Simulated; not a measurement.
# Ba4H4Br4, a composed functional: a self-consistent calculation at fixed positions

Program: an electronic-structure code (development build), plane waves with its own PAW datasets. The cell is a slab in vacuum. It was generated, and needn't be a real material.

## Input

Lengths are in Å, energies in eV and positions fractional. Keys for the starting density, mixing and convergence are left out.

```yaml
crystal:
  lattice:
    - [7.540944, 0.0, 0.0]
    - [-0.011257, 4.566758, 0.0]
    - [0.0, 0.0, 24.06078819]
  atoms:
    - { symbol: Ba, position: [0.196314, 0.989113, 0.35327189] }
    - { symbol: Ba, position: [0.199496, 0.980123, 0.55159426] }
    - { symbol: Ba, position: [0.833719, 0.52466, 0.45177324] }
    - { symbol: Ba, position: [0.81451, 0.579637, 0.64224287] }
    - { symbol: H, position: [0.018566, 0.031597, 0.45107635] }
    - { symbol: H, position: [0.020491, 0.035707, 0.64672812] }
    - { symbol: H, position: [0.969427, 0.526836, 0.35476697] }
    - { symbol: H, position: [0.030043, 0.56401, 0.54664465] }
    - { symbol: Br, position: [0.640919, 0.009696, 0.35577253] }
    - { symbol: Br, position: [0.692843, 0.05328, 0.54533654] }
    - { symbol: Br, position: [0.326654, 0.525336, 0.45505916] }
    - { symbol: Br, position: [0.343427, 0.568615, 0.63908953] }
kpoints:
  mp_grid: { grid: [3, 4, 1], shift: [0.5, 0.5, 0.0] }
magnetization:
  spin_polarized: false
scf:
  occupations: { method: gaussian, width: 0.0386 }
  lower_state_search: "off"
hamiltonian:
  pseudopotentials: { kind: paw }
  xc: { exchange: { b88: 0.19, rpw86: 0.81 }, correlation: pbe }
efield:
  axis: 3
  dipole_correction: true
basis:
  ecutwfc: 420
```

## Result

- Free energy: -35330.3431 eV per cell, -2944.1953 eV per atom (its zero depends on the PAW datasets)
- Energy extrapolated to zero smearing: -35330.3431 eV per cell
- Valence electrons: 72
- k-points at the start of the run: 6
- Spin: not polarised

Electrons near each atom are the smooth valence density's integral over a sphere (radii in Å: Ba 1.40, H 0.66, Br 1.40). The spheres may overlap, only waves up to 11 Å⁻¹ are summed, and the values aren't ionic charges.

| Atom | Electrons |
|---|---|
| Ba 1 | 7.28 |
| Ba 2 | 7.36 |
| Ba 3 | 7.32 |
| Ba 4 | 7.29 |
| H 5 | 0.65 |
| H 6 | 0.62 |
| H 7 | 0.62 |
| H 8 | 0.67 |
| Br 9 | 6.04 |
| Br 10 | 6.09 |
| Br 11 | 6.08 |
| Br 12 | 6.08 |

Long-wave Fourier components of the smooth valence density, as the integral over the cell of the density times exp(-iG·r), in electrons:

| h k l | d, Å | Re | Im |
|---|---|---|---|
| 0 0 1 | 24.061 | -55.9 | -0.12 |
| 0 0 2 | 12.030 | 20.2 | -0.50 |
| 0 0 3 | 8.020 | 8.98 | 1.45 |
| 1 0 0 | 7.541 | 4.10 | -1.21 |
| 1 0 1 | 7.196 | -5.36 | 1.53 |
| 1 0 -1 | 7.196 | -1.81 | 0.30 |
| 1 0 2 | 6.389 | 3.73 | -0.78 |
| 1 0 -2 | 6.389 | 0.99 | 0.27 |
| 0 0 4 | 6.015 | -15.2 | -1.57 |
| 1 0 3 | 5.494 | 0.12 | -0.56 |
| 1 0 -3 | 5.494 | -2.34 | -0.03 |
| 0 0 5 | 4.812 | 3.38 | 0.39 |
| 1 0 4 | 4.702 | -3.49 | 1.55 |
| 1 0 -4 | 4.702 | 4.24 | -0.60 |

This state isn't known to be the ground state.
